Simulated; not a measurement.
# FeO3Sr, r2SCAN +U: a self-consistent calculation at fixed positions

Program: an electronic-structure code (development build), plane waves with its own PAW datasets. The cell is a known structure type with other elements put in, at an estimated volume. It was generated, and needn't be a real material.

## Input

Lengths are in Å, energies in eV and positions fractional. Keys for the starting density, mixing and convergence are left out.

```yaml
crystal:
  lattice:
    - [3.802909, 0.0, 0.0]
    - [0.0, 3.802909, 0.0]
    - [0.0, 0.0, 3.802909]
  atoms:
    - { symbol: Fe, position: [0.0, 0.0, 0.0], spin: 4.0 }
    - { symbol: O, position: [0.5, 0.0, 0.0] }
    - { symbol: O, position: [0.0, 0.5, 0.0] }
    - { symbol: O, position: [0.0, 0.0, 0.5] }
    - { symbol: Sr, position: [0.5, 0.5, 0.5] }
kpoints:
  mp_grid: { grid: [5, 5, 5], shift: [0.0, 0.0, 0.0] }
magnetization:
  spin_polarized: true
scf:
  occupations: { method: fermi_dirac, width: 0.0916 }
hamiltonian:
  pseudopotentials: { kind: paw }
  xc: r2scan
  hubbard:
    sites: [{ species: Fe, l: d, u_eff: 6.57 }]
    projectors: all-electron-ortho-atomic
basis:
  ecutwfc: 500
```

## Result

- Free energy: -9746.9172 eV per cell, -1949.3834 eV per atom (its zero depends on the PAW datasets)
- Energy extrapolated to zero smearing: -9746.8956 eV per cell
- Valence electrons: 44
- k-points at the start of the run: 10
- Spin: collinear
- Total spin moment of the cell: about 4.1 μB

Electrons near each atom are the smooth valence density's integral over a sphere (radii in Å: Fe 1.40, O 0.95, Sr 1.40). The spheres may overlap, only waves up to 11 Å⁻¹ are summed, and the values aren't ionic charges. The spin moments are the program's own, from other spheres that don't overlap.

| Atom | Electrons | Spin moment, μB |
|---|---|---|
| Fe 1 | 16.66 | 3.79 |
| O 2 | 5.77 | -0.02 |
| O 3 | 5.77 | -0.02 |
| O 4 | 5.77 | -0.02 |
| Sr 5 | 8.11 | 0.01 |

Eigenvalues of the Hubbard occupation matrices (spin up; spin down):

- Fe 1 3d: 0.93 0.93 1.00 1.00 1.00; 0.11 0.11 0.11 0.25 0.25

Long-wave Fourier components of the smooth valence density, as its integral over the cell times exp(-iG·r), in electrons:

| h k l | d, Å | Re | Im |
|---|---|---|---|
| 0 0 1 | 3.803 | 11.5 | 0.00 |
| 0 1 0 | 3.803 | 11.5 | 0.00 |
| 1 0 0 | 3.803 | 11.5 | 0.00 |
| 0 1 1 | 2.689 | 10.2 | 0.00 |
| 0 1 -1 | 2.689 | 10.2 | 0.00 |
| 1 0 1 | 2.689 | 10.2 | 0.00 |
| 1 0 -1 | 2.689 | 10.2 | 0.00 |
| 1 1 0 | 2.689 | 10.2 | 0.00 |
| 1 -1 0 | 2.689 | 10.2 | 0.00 |
| 1 1 1 | 2.196 | -4.20 | 0.00 |
| 1 1 -1 | 2.196 | -4.20 | 0.00 |
| 1 -1 1 | 2.196 | -4.20 | 0.00 |
| 1 -1 -1 | 2.196 | -4.20 | 0.00 |
| 0 0 2 | 1.901 | 18.4 | 0.00 |

This state isn't known to be the ground state.
